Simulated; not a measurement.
# IrOs, a composed functional: a self-consistent calculation at fixed positions

Program: an electronic-structure code (development build), plane waves with its own PAW datasets. The cell is a known structure type with other elements put in, at an estimated volume. It was generated, and needn't be a real material.

## Input

Lengths are in Å, energies in eV and positions fractional. Keys for the starting density, mixing and convergence are left out.

```yaml
crystal:
  lattice:
    - [1.34083399, 2.32239155, 0.0]
    - [-1.34083399, 2.32239155, 0.0]
    - [0.0, 0.0, 4.45102257]
  atoms:
    - { symbol: Ir, position: [0.0, 0.0, 0.0] }
    - { symbol: Os, position: [0.3333, 0.3334, 0.5] }
kpoints:
  mp_grid: { grid: [8, 8, 4], shift: [0.0, 0.0, 0.0] }
magnetization:
  spin_polarized: false
scf:
  occupations: { method: methfessel_paxton, width: 0.0569 }
  lower_state_search: "off"
hamiltonian:
  pseudopotentials: { kind: paw }
  xc: { exchange: rpw86, correlation: pbe }
basis:
  ecutwfc: 420
```

## Result

- Free energy: -23471.8429 eV per cell, -11735.9215 eV per atom (its zero depends on the PAW datasets)
- Energy extrapolated to zero smearing: -23471.8430 eV per cell
- Valence electrons: 33
- k-points at the start of the run: 63
- Spin: not polarised

Electrons near each atom are the smooth valence density's integral over a sphere (radii in Å: Ir 1.40, Os 1.40). The spheres may overlap, only waves up to 11 Å⁻¹ are summed, and the values aren't ionic charges.

| Atom | Electrons |
|---|---|
| Ir 1 | 16.35 |
| Os 2 | 15.19 |

Long-wave Fourier components of the smooth valence density, as its integral over the cell times exp(-iG·r), in electrons:

| h k l | d, Å | Re | Im |
|---|---|---|---|
| 0 0 1 | 4.451 | 0.95 | 0.00 |
| 0 1 0 | 2.322 | 3.98 | -5.63 |
| 1 1 0 | 2.322 | 3.98 | 5.63 |
| 1 0 0 | 2.322 | 3.98 | -5.63 |
| 0 0 2 | 2.225 | 12.9 | 0.00 |
| 0 1 1 | 2.059 | 8.61 | 4.61 |
| 0 1 -1 | 2.059 | 8.61 | 4.61 |
| 1 1 1 | 2.059 | 8.61 | -4.61 |
| 1 1 -1 | 2.059 | 8.61 | -4.61 |
| 1 0 1 | 2.059 | 8.61 | 4.61 |
| 1 0 -1 | 2.059 | 8.61 | 4.61 |
| 0 1 2 | 1.607 | 1.93 | -2.70 |
| 0 1 -2 | 1.607 | 1.93 | -2.70 |
| 1 1 2 | 1.607 | 1.93 | 2.70 |

This state isn't known to be the ground state.
